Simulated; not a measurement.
# Li3BrO, a composed functional: a self-consistent calculation at fixed positions

Program: an electronic-structure code (development build), plane waves with its own PAW datasets. The cell is strained, with displaced atoms. It was generated, and needn't be a real material.

## Input

Lengths are in Å, energies in eV and positions fractional. Keys for the starting density, mixing and convergence are left out.

```yaml
crystal:
  lattice:
    - [4.007658, -0.011414, 0.086033]
    - [-0.011414, 3.8258, -0.00605]
    - [0.086033, -0.00605, 3.978259]
  atoms:
    - { symbol: Li, position: [0.503534, 0.979656, 0.00574] }
    - { symbol: Li, position: [0.990715, 0.513178, 0.998765] }
    - { symbol: Li, position: [0.998366, 0.996654, 0.481768] }
    - { symbol: Br, position: [0.507296, 0.506615, 0.49245] }
    - { symbol: O, position: [0.995607, 0.00583, 0.006381] }
kpoints:
  mp_grid: { grid: [3, 3, 3], shift: [0, 0, 0] }
magnetization:
  spin_polarized: false
scf:
  occupations: { method: fermi_dirac, width: 0.0802 }
hamiltonian:
  pseudopotentials: { kind: paw }
  xc: { preset: r2scan0, exx: 0.233 }
basis:
  ecutwfc: 500
```

## Result

The hybrid ran on the mesh above. Its free energy and density were then corrected to a 5×5×5 mesh, by adding the change that an r2SCAN run showed between the two meshes.

- Free energy: -3982.5073 eV per cell, -796.5015 eV per atom (its zero depends on the PAW datasets)
- Valence electrons: 22
- k-points at the start of the run: 14
- Spin: not polarised

Electrons near each atom are the smooth valence density's integral over a sphere (radii in Å: Li 1.40, Br 1.40, O 0.95). The spheres may overlap, only waves up to 11 Å⁻¹ are summed, and the values aren't ionic charges.

| Atom | Electrons |
|---|---|
| Li 1 | 3.15 |
| Li 2 | 3.41 |
| Li 3 | 3.22 |
| Br 4 | 6.22 |
| O 5 | 5.75 |

Long-wave Fourier components of the smooth valence density, as its integral over the cell times exp(-iG·r), in electrons:

| h k l | d, Å | Re | Im |
|---|---|---|---|
| 1 0 0 | 4.005 | 3.27 | 0.55 |
| 0 0 1 | 3.975 | 3.29 | -0.73 |
| 0 1 0 | 3.826 | 3.33 | 0.47 |
| 1 0 1 | 2.884 | 5.49 | -0.06 |
| 1 -1 0 | 2.774 | 5.16 | 0.27 |
| 1 0 -1 | 2.763 | 5.08 | 0.32 |
| 0 1 -1 | 2.761 | 5.06 | 0.42 |
| 1 1 0 | 2.759 | 5.07 | -0.35 |
| 0 1 1 | 2.753 | 5.06 | -0.27 |
| 1 -1 1 | 2.310 | -2.63 | -0.09 |
| 1 1 1 | 2.296 | -2.65 | -0.44 |
| 1 -1 -1 | 2.242 | -2.57 | 0.61 |
| 1 1 -1 | 2.238 | -2.55 | 0.26 |
| 2 0 0 | 2.002 | 8.24 | 0.24 |

This state isn't known to be the ground state.
